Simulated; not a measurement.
# Ho2Sb2, r2SCAN: a self-consistent calculation at fixed positions

Program: an electronic-structure code (development build), plane waves with its own PAW datasets. The cell is a known structure type with other elements put in, at an estimated volume. It was generated, and needn't be a real material.

## Input

Lengths are in Å, energies in eV and positions fractional. Keys for the starting density, mixing and convergence are left out.

```yaml
crystal:
  lattice:
    - [6.00538191, 3.00269095, 3.00269095]
    - [3.00269095, 6.00538191, 3.00269095]
    - [3.00269095, 3.00269095, 6.00538191]
  atoms:
    - { symbol: Ho, position: [0.0, 0.0, 0.0], spin: 4.0 }
    - { symbol: Ho, position: [0.5, 0.5, 0.5], spin: 4.0 }
    - { symbol: Sb, position: [0.25, 0.25, 0.25] }
    - { symbol: Sb, position: [0.75, 0.75, 0.75] }
kpoints:
  mp_grid: { grid: [5, 5, 5], shift: [0.0, 0.0, 0.0] }
magnetization:
  spin_polarized: true
scf:
  occupations: { method: fermi_dirac, width: 0.073 }
hamiltonian:
  pseudopotentials: { kind: paw }
  xc: r2scan
basis:
  ecutwfc: 500
```

## Result

- Free energy: -35667.3488 eV per cell, -8916.8372 eV per atom (its zero depends on the PAW datasets)
- Energy extrapolated to zero smearing: -35667.3415 eV per cell
- Valence electrons: 72
- k-points at the start of the run: 63 (the crystal's symmetry wasn't imposed)
- Spin: collinear
- Total spin moment of the cell: about 7.9 μB

Electrons near each atom are the smooth valence density's integral over a sphere (radii in Å: Ho 1.40, Sb 1.40). The spheres may overlap, only waves up to 11 Å⁻¹ are summed, and the values aren't ionic charges. The spin moments are the program's own, from other spheres that don't overlap.

| Atom | Electrons | Spin moment, μB |
|---|---|---|
| Ho 1 | 18.81 | 3.95 |
| Ho 2 | 18.81 | 3.95 |
| Sb 3 | 13.43 | -0.02 |
| Sb 4 | 13.43 | -0.02 |

Long-wave Fourier components of the smooth valence density, as its integral over the cell times exp(-iG·r), in electrons:

| h k l | d, Å | Re | Im |
|---|---|---|---|
| 0 1 1 | 3.467 | 9.28 | 0.00 |
| 1 0 1 | 3.467 | 9.28 | 0.00 |
| 1 1 0 | 3.467 | 9.28 | 0.00 |
| 2 2 2 | 3.467 | 9.29 | 0.00 |
| 2 1 1 | 3.003 | 44.7 | 0.00 |
| 1 1 2 | 3.003 | 44.7 | 0.00 |
| 1 2 1 | 3.003 | 44.7 | 0.00 |
| 1 0 -1 | 2.123 | 32.3 | 0.00 |
| 1 -1 0 | 2.123 | 32.3 | 0.00 |
| 0 1 -1 | 2.123 | 32.3 | 0.00 |
| 3 2 3 | 2.123 | 32.3 | 0.00 |
| 3 3 2 | 2.123 | 32.3 | 0.00 |
| 2 3 3 | 2.123 | 32.3 | 0.00 |
| 2 0 0 | 1.811 | 6.20 | 0.00 |

This state isn't known to be the ground state. An open f shell has many self-consistent states, and a run often ends in a higher one.
